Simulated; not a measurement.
# F6Mo2, PBEsol: a self-consistent calculation at fixed positions

Program: an electronic-structure code (development build), plane waves with its own PAW datasets. The cell matches entry 4124659 of the Crystallography Open Database, at 0.977 times its volume per atom.

## Input

Lengths are in Å, energies in eV and positions fractional. Keys for the starting density, mixing and convergence are left out.

```yaml
crystal:
  lattice:
    - [2.374948, -4.589587, 0.0]
    - [2.374948, -1.680316, -4.270932]
    - [5.622154, 0.0, 0.0]
  atoms:
    - { symbol: F, position: [0.38, 0.75, 0.75] }
    - { symbol: F, position: [0.12, 0.38, 0.75] }
    - { symbol: F, position: [0.75, 0.12, 0.75] }
    - { symbol: F, position: [0.62, 0.25, 0.25] }
    - { symbol: F, position: [0.88, 0.62, 0.25] }
    - { symbol: F, position: [0.25, 0.88, 0.25] }
    - { symbol: Mo, position: [0.0, 0.0, 0.0], spin: 2, spin_axis: [1.0, 0.0, 0.0] }
    - { symbol: Mo, position: [0.5, 0.5, 0.5], spin: -2, spin_axis: [1.0, 0.0, 0.0] }
kpoints:
  mp_grid: { grid: [4, 4, 4], shift: [0.0, 0.0, 0.0] }
magnetization:
  noncollinear: true
  spin_orbit: false
scf:
  occupations: { method: fermi_dirac }
hamiltonian:
  pseudopotentials: { kind: paw }
  xc: pbesol
basis:
  ecutwfc: 420
```

## Result

- Free energy: -14598.1075 eV per cell, -1824.7634 eV per atom (its zero depends on the PAW datasets)
- Energy extrapolated to zero smearing: -14598.1070 eV per cell
- Valence electrons: 70
- k-points at the start of the run: 64 (the crystal's symmetry wasn't imposed)
- Spin: spinor wavefunctions
- Total spin moment of the cell: about (0.0, 0.0, 0.0) μB

Electrons near each atom are the smooth valence density's integral over a sphere (radii in Å: F 0.96, Mo 1.40). The spheres may overlap, only waves up to 11 Å⁻¹ are summed, and the values aren't ionic charges. The spin moments are the program's own, under a smooth weight round each atom that overlaps its neighbours', so an atom can show some of a neighbour's spin and they needn't add up to the total.

| Atom | Electrons | Spin moment (x, y, z), μB |
|---|---|---|
| F 1 | 6.75 | 0.00, 0.00, 0.00 |
| F 2 | 6.75 | 0.00, 0.00, 0.00 |
| F 3 | 6.75 | 0.00, 0.00, 0.00 |
| F 4 | 6.75 | 0.00, 0.00, 0.00 |
| F 5 | 6.75 | 0.00, 0.00, 0.00 |
| F 6 | 6.75 | 0.00, 0.00, 0.00 |
| Mo 7 | 12.92 | 1.88, 0.00, 0.00 |
| Mo 8 | 12.92 | -1.88, 0.00, 0.00 |

Long-wave Fourier components of the smooth valence density, as its integral over the cell times exp(-iG·r), in electrons:

| h k l | d, Å | Re | Im |
|---|---|---|---|
| 1 1 0 | 3.793 | 22.9 | 0.00 |
| 0 1 1 | 3.793 | 22.9 | 0.00 |
| 1 0 1 | 3.793 | 22.9 | 0.00 |
| 0 1 -1 | 2.793 | 10.3 | 0.00 |
| 1 0 -1 | 2.793 | 10.3 | 0.00 |
| 1 1 2 | 2.793 | 10.3 | 0.00 |
| 1 -1 0 | 2.584 | -1.17 | 0.00 |
| 1 2 1 | 2.584 | -1.17 | 0.00 |
| 2 1 1 | 2.584 | -1.17 | 0.00 |
| 0 0 2 | 2.383 | -16.3 | 0.00 |
| 1 2 0 | 2.271 | 22.1 | 0.00 |
| 1 -1 1 | 2.271 | -22.1 | 0.00 |
| 1 -1 -1 | 2.271 | 22.1 | 0.00 |
| 2 1 0 | 2.271 | -22.1 | 0.00 |

This state isn't known to be the ground state.
